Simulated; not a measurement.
# Tl2H2S4, r2SCAN: a self-consistent calculation at fixed positions

Program: an electronic-structure code (development build), plane waves with its own PAW datasets. The cell is a slab in vacuum. It was generated, and needn't be a real material.

## Input

Lengths are in Å, energies in eV and positions fractional. Keys for the starting density, mixing and convergence are left out.

```yaml
crystal:
  lattice:
    - [3.816175, 0.0, 0.0]
    - [1.84858, 3.290601, 0.0]
    - [0.0, 0.0, 28.43909435]
  atoms:
    - { symbol: Tl, position: [0.155748, 0.201473, 0.46694625] }
    - { symbol: Tl, position: [0.934081, 0.921673, 0.70111566] }
    - { symbol: H, position: [0.911527, 0.855205, 0.3447755] }
    - { symbol: H, position: [0.479454, 0.543102, 0.5976763] }
    - { symbol: S, position: [0.229597, 0.159411, 0.29888434] }
    - { symbol: S, position: [0.88366, 0.853041, 0.5408502] }
    - { symbol: S, position: [0.50431, 0.546522, 0.39500551] }
    - { symbol: S, position: [0.170618, 0.271018, 0.63337735] }
kpoints:
  mp_grid: { grid: [5, 6, 1], shift: [0.0, 0.5, 0.0] }
magnetization:
  spin_polarized: false
scf:
  occupations: { method: gaussian, width: 0.2295 }
  lower_state_search: "off"
hamiltonian:
  pseudopotentials: { kind: paw }
  xc: r2scan
efield:
  axis: 3
  dipole_correction: true
  amplitude: 0.041
basis:
  ecutwfc: 500
```

## Result

- Free energy: -26564.5645 eV per cell, -3320.5706 eV per atom (its zero depends on the PAW datasets)
- Energy extrapolated to zero smearing: -26564.4589 eV per cell
- Valence electrons: 52
- k-points at the start of the run: 15
- Spin: not polarised

Electrons near each atom are the smooth valence density's integral over a sphere (radii in Å: Tl 1.40, H 0.66, S 1.32). The spheres may overlap, only waves up to 11 Å⁻¹ are summed, and the values aren't ionic charges.

| Atom | Electrons |
|---|---|
| Tl 1 | 11.07 |
| Tl 2 | 11.19 |
| H 3 | 0.35 |
| H 4 | 0.37 |
| S 5 | 4.71 |
| S 6 | 4.92 |
| S 7 | 4.92 |
| S 8 | 5.06 |

Long-wave Fourier components of the smooth valence density, as its integral over the cell times exp(-iG·r), in electrons:

| h k l | d, Å | Re | Im |
|---|---|---|---|
| 0 0 1 | 28.439 | -34.1 | 5.98 |
| 0 0 2 | 14.220 | 2.34 | -1.90 |
| 0 0 3 | 9.480 | 8.08 | -8.15 |
| 0 0 4 | 7.110 | 4.89 | 12.2 |
| 0 0 5 | 5.688 | -14.2 | -6.81 |
| 0 0 6 | 4.740 | 5.42 | 0.57 |
| 0 0 7 | 4.063 | 6.89 | -0.98 |
| 0 0 8 | 3.555 | -5.99 | 5.20 |
| 1 0 0 | 3.327 | 12.3 | -6.52 |
| 1 0 1 | 3.305 | -12.1 | 14.0 |
| 1 0 -1 | 3.305 | -1.76 | -2.33 |
| 0 1 0 | 3.291 | 8.89 | -5.21 |
| 1 1 0 | 3.275 | -1.89 | -0.34 |
| 0 1 1 | 3.269 | -8.43 | 11.0 |

This state isn't known to be the ground state.
